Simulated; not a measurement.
# NiF4, PBE +U: a self-consistent calculation at fixed positions

Program: an electronic-structure code (development build), plane waves with its own PAW datasets. The cell is a crystal's, with a point defect. It was generated, and needn't be a real material.

## Input

Lengths are in Å, energies in eV and positions fractional. Keys for the starting density, mixing and convergence are left out.

```yaml
crystal:
  lattice:
    - [4.469321, -0.011984, 0.066381]
    - [-0.011984, 4.685379, 0.024993]
    - [0.044025, 0.016576, 3.040597]
  atoms:
    - { symbol: Ni, position: [0.499468, 0.500559, 0.506417] }
    - { symbol: F, position: [0.315801, 0.294936, 0.994105] }
    - { symbol: F, position: [0.208555, 0.798309, 0.479879] }
    - { symbol: F, position: [0.691025, 0.694989, 0.994338] }
    - { symbol: F, position: [0.799487, 0.185792, 0.493008] }
kpoints:
  mp_grid: { grid: [4, 4, 6], shift: [0.5, 0.5, 0.5] }
magnetization:
  spin_polarized: false
scf:
  occupations: { method: gaussian, width: 0.2292 }
  lower_state_search: "off"
hamiltonian:
  pseudopotentials: { kind: paw }
  xc: pbe
  hubbard:
    projectors: all-electron-ortho-atomic
    sites: [{ species: Ni, l: d, u_eff: 1.33 }]
basis:
  ecutwfc: 420
```

## Result

- Free energy: -9066.8869 eV per cell, -1813.3774 eV per atom (its zero depends on the PAW datasets)
- Energy extrapolated to zero smearing: -9066.8312 eV per cell
- Valence electrons: 46
- k-points at the start of the run: 48
- Spin: not polarised

Electrons near each atom are the smooth valence density's integral over a sphere (radii in Å: Ni 1.38, F 0.96). The spheres may overlap, only waves up to 11 Å⁻¹ are summed, and the values aren't ionic charges.

| Atom | Electrons |
|---|---|
| Ni 1 | 17.80 |
| F 2 | 6.56 |
| F 3 | 6.51 |
| F 4 | 6.56 |
| F 5 | 6.48 |

Eigenvalues of the Hubbard occupation matrices (for one spin):

- Ni 1 3d: 0.52 0.54 0.99 0.99 0.99

Long-wave Fourier components of the smooth valence density, as the integral over the cell of the density times exp(-iG·r), in electrons:

| h k l | d, Å | Re | Im |
|---|---|---|---|
| 0 1 0 | 4.685 | -14.9 | 0.15 |
| 1 0 0 | 4.468 | -16.5 | -0.04 |
| 1 -1 0 | 3.242 | 15.7 | 0.19 |
| 1 1 0 | 3.224 | 16.4 | 0.18 |
| 0 0 1 | 3.039 | -13.2 | 0.03 |
| 0 1 1 | 2.563 | 6.33 | -1.14 |
| 1 0 1 | 2.548 | 5.45 | -0.68 |
| 0 1 -1 | 2.537 | 5.51 | 0.58 |
| 1 0 -1 | 2.479 | 6.13 | 0.99 |
| 0 2 0 | 2.343 | -2.58 | -1.24 |
| 1 1 1 | 2.244 | -26.7 | -0.81 |
| 2 0 0 | 2.234 | -2.18 | 0.70 |
| 1 -1 1 | 2.233 | 4.27 | 0.32 |
| 1 -1 -1 | 2.202 | 4.47 | -2.46 |

This state isn't known to be the ground state. Spin polarisation was switched off, and a magnetic state may lie much lower.
